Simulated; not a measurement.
# Cl8BiCs3Ag, PBEsol: a self-consistent calculation at fixed positions

Program: an electronic-structure code (development build), plane waves with its own PAW datasets. The system is an isolated atom, molecule or cluster in a periodic box.

## Input

Lengths are in Å, energies in eV and positions fractional. Keys for the starting density, mixing and convergence are left out.

```yaml
crystal:
  lattice:
    - [17.742014, 0.0, 0.0]
    - [0.0, 17.242993, 0.0]
    - [0.0, 0.0, 17.131063]
  atoms:
    - { symbol: Cl, position: [0.496888134, 0.494713776, 0.513892855] }
    - { symbol: Bi, position: [0.516431246, 0.649623325, 0.491357624] }
    - { symbol: Cl, position: [0.651432812, 0.642588125, 0.553472551] }
    - { symbol: Cl, position: [0.57617991, 0.616491681, 0.352614318] }
    - { symbol: Cs, position: [0.42134182, 0.468521709, 0.315975316] }
    - { symbol: Ag, position: [0.48124386, 0.348159946, 0.545301517] }
    - { symbol: Cl, position: [0.457502615, 0.686075781, 0.623981868] }
    - { symbol: Cl, position: [0.339013944, 0.356313626, 0.480588295] }
    - { symbol: Cl, position: [0.417494142, 0.382922233, 0.684024684] }
    - { symbol: Cl, position: [0.382076406, 0.658701907, 0.421610587] }
    - { symbol: Cs, position: [0.694905383, 0.455698292, 0.442093772] }
    - { symbol: Cl, position: [0.540756754, 0.313924219, 0.403412034] }
    - { symbol: Cs, position: [0.305094617, 0.541671015, 0.586094236] }
kpoints:
  mp_grid: { grid: [1, 1, 1], shift: [0.0, 0.0, 0.0] }
magnetization:
  spin_polarized: true
scf:
  occupations: { method: fermi_dirac, width: 0.0451 }
hamiltonian:
  pseudopotentials: { kind: paw }
  xc: pbesol
basis:
  ecutwfc: 420
```

## Result

- Free energy: -45021.1710 eV per cell, -3463.1670 eV per atom (its zero depends on the PAW datasets)
- Energy extrapolated to zero smearing: -45021.1482 eV per cell
- Valence electrons: 117
- k-points at the start of the run: 1
- Spin: collinear
- Total spin moment of the cell: about 0.8 μB

Electrons near each atom are the smooth valence density's integral over a sphere (radii in Å: Cl 1.28, Bi 1.40, Cs 1.40, Ag 1.40). The spheres may overlap, only waves up to 11 Å⁻¹ are summed, and the values aren't ionic charges. The spin moments are the program's own, from other spheres that don't overlap.

| Atom | Electrons | Spin moment, μB |
|---|---|---|
| Cl 1 | 6.17 | 0.01 |
| Bi 2 | 12.60 | 0.01 |
| Cl 3 | 6.15 | 0.01 |
| Cl 4 | 6.16 | 0.01 |
| Cs 5 | 6.66 | 0.00 |
| Ag 6 | 17.75 | 0.18 |
| Cl 7 | 6.16 | 0.01 |
| Cl 8 | 6.07 | 0.21 |
| Cl 9 | 6.05 | 0.20 |
| Cl 10 | 6.16 | 0.01 |
| Cs 11 | 6.66 | 0.00 |
| Cl 12 | 6.10 | 0.08 |
| Cs 13 | 6.66 | 0.00 |

Long-wave Fourier components of the smooth valence density, as its integral over the cell times exp(-iG·r), in electrons:

| h k l | d, Å | Re | Im |
|---|---|---|---|
| 1 0 0 | 17.742 | -92.1 | -10.2 |
| 0 1 0 | 17.243 | -78.8 | 0.33 |
| 0 0 1 | 17.131 | -95.2 | -1.30 |
| 1 1 0 | 12.365 | 53.7 | 7.80 |
| 1 -1 0 | 12.365 | 65.8 | 6.45 |
| 1 0 1 | 12.324 | 81.3 | 6.92 |
| 1 0 -1 | 12.324 | 67.4 | 4.66 |
| 0 1 1 | 12.153 | 64.8 | 1.86 |
| 0 1 -1 | 12.153 | 61.4 | -3.49 |
| 1 1 1 | 10.026 | -50.8 | -8.54 |
| 1 1 -1 | 10.026 | -34.6 | 1.46 |
| 1 -1 1 | 10.026 | -54.7 | -3.64 |
| 1 -1 -1 | 10.026 | -49.1 | -3.30 |
| 2 0 0 | 8.871 | 44.1 | 14.7 |

This state isn't known to be the ground state.
